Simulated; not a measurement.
# La2Pd2As2S6, a composed functional: a self-consistent calculation at fixed positions

Program: an electronic-structure code (development build), plane waves with its own PAW datasets. The cell is a known structure type with other elements put in, at an estimated volume. It was generated, and needn't be a real material.

## Input

Lengths are in Å, energies in eV and positions fractional. Keys for the starting density, mixing and convergence are left out.

```yaml
crystal:
  lattice:
    - [-7.639613, 0.0, 0.0]
    - [-1.395257, -5.57508, 2.970448]
    - [-1.395257, 5.57508, 2.970448]
  atoms:
    - { symbol: La, position: [0.75, 0.9779, 0.0221] }
    - { symbol: La, position: [0.25, 0.0221, 0.9779] }
    - { symbol: Pd, position: [0.2109, 0.7083, 0.3415] }
    - { symbol: Pd, position: [0.7109, 0.3415, 0.7083] }
    - { symbol: As, position: [0.7126, 0.6672, 0.3718] }
    - { symbol: As, position: [0.2126, 0.3718, 0.6672] }
    - { symbol: S, position: [0.5786, 0.4229, 0.4407] }
    - { symbol: S, position: [0.0786, 0.4407, 0.4229] }
    - { symbol: S, position: [0.0172, 0.1856, 0.7538] }
    - { symbol: S, position: [0.5172, 0.7538, 0.1856] }
    - { symbol: S, position: [0.5631, 0.0225, 0.7669] }
    - { symbol: S, position: [0.0631, 0.7669, 0.0225] }
kpoints:
  mp_grid: { grid: [3, 4, 4], shift: [0.5, 0.5, 0.5] }
magnetization:
  spin_polarized: false
scf:
  occupations: { method: fermi_dirac }
  lower_state_search: "off"
hamiltonian:
  pseudopotentials: { kind: paw }
  xc:
    exchange: { pbe: { weight: 1.0, kappa: 0.969, mu: 0.2628 } }
    correlation: { pbe: { weight: 1.0, beta: 0.0611 } }
basis:
  ecutwfc: 420
```

## Result

- Free energy: -41864.3384 eV per cell, -3488.6949 eV per atom (its zero depends on the PAW datasets)
- Energy extrapolated to zero smearing: -41864.3210 eV per cell
- Valence electrons: 124
- k-points at the start of the run: 16
- Spin: not polarised

Electrons near each atom are the smooth valence density's integral over a sphere (radii in Å: La 1.40, Pd 1.40, As 1.40, S 1.32). The spheres may overlap, only waves up to 11 Å⁻¹ are summed, and the values aren't ionic charges.

| Atom | Electrons |
|---|---|
| La 1 | 8.50 |
| La 2 | 8.50 |
| Pd 3 | 17.24 |
| Pd 4 | 17.24 |
| As 5 | 14.23 |
| As 6 | 14.23 |
| S 7 | 5.58 |
| S 8 | 5.58 |
| S 9 | 5.46 |
| S 10 | 5.46 |
| S 11 | 5.72 |
| S 12 | 5.72 |

Long-wave Fourier components of the smooth valence density, as its integral over the cell times exp(-iG·r), in electrons:

| h k l | d, Å | Re | Im |
|---|---|---|---|
| 0 1 -1 | 5.575 | -12.9 | 0.00 |
| 0 1 0 | 5.243 | -14.1 | 4.27 |
| 0 0 1 | 5.243 | -14.1 | 4.27 |
| 1 0 1 | 5.228 | -4.82 | 1.80 |
| 1 1 0 | 5.228 | 4.82 | -1.80 |
| 1 1 -1 | 4.340 | 0.19 | 3.51 |
| 1 -1 1 | 4.340 | -0.19 | -3.51 |
| 1 -1 0 | 3.581 | -6.78 | 0.30 |
| 1 0 -1 | 3.581 | 6.78 | -0.30 |
| 2 0 1 | 3.566 | 12.6 | 10.8 |
| 2 1 0 | 3.566 | 12.6 | 10.8 |
| 2 0 0 | 3.457 | -37.5 | -33.5 |
| 0 1 -2 | 3.151 | 38.1 | 11.5 |
| 0 2 -1 | 3.151 | 38.1 | -11.5 |

This state isn't known to be the ground state.
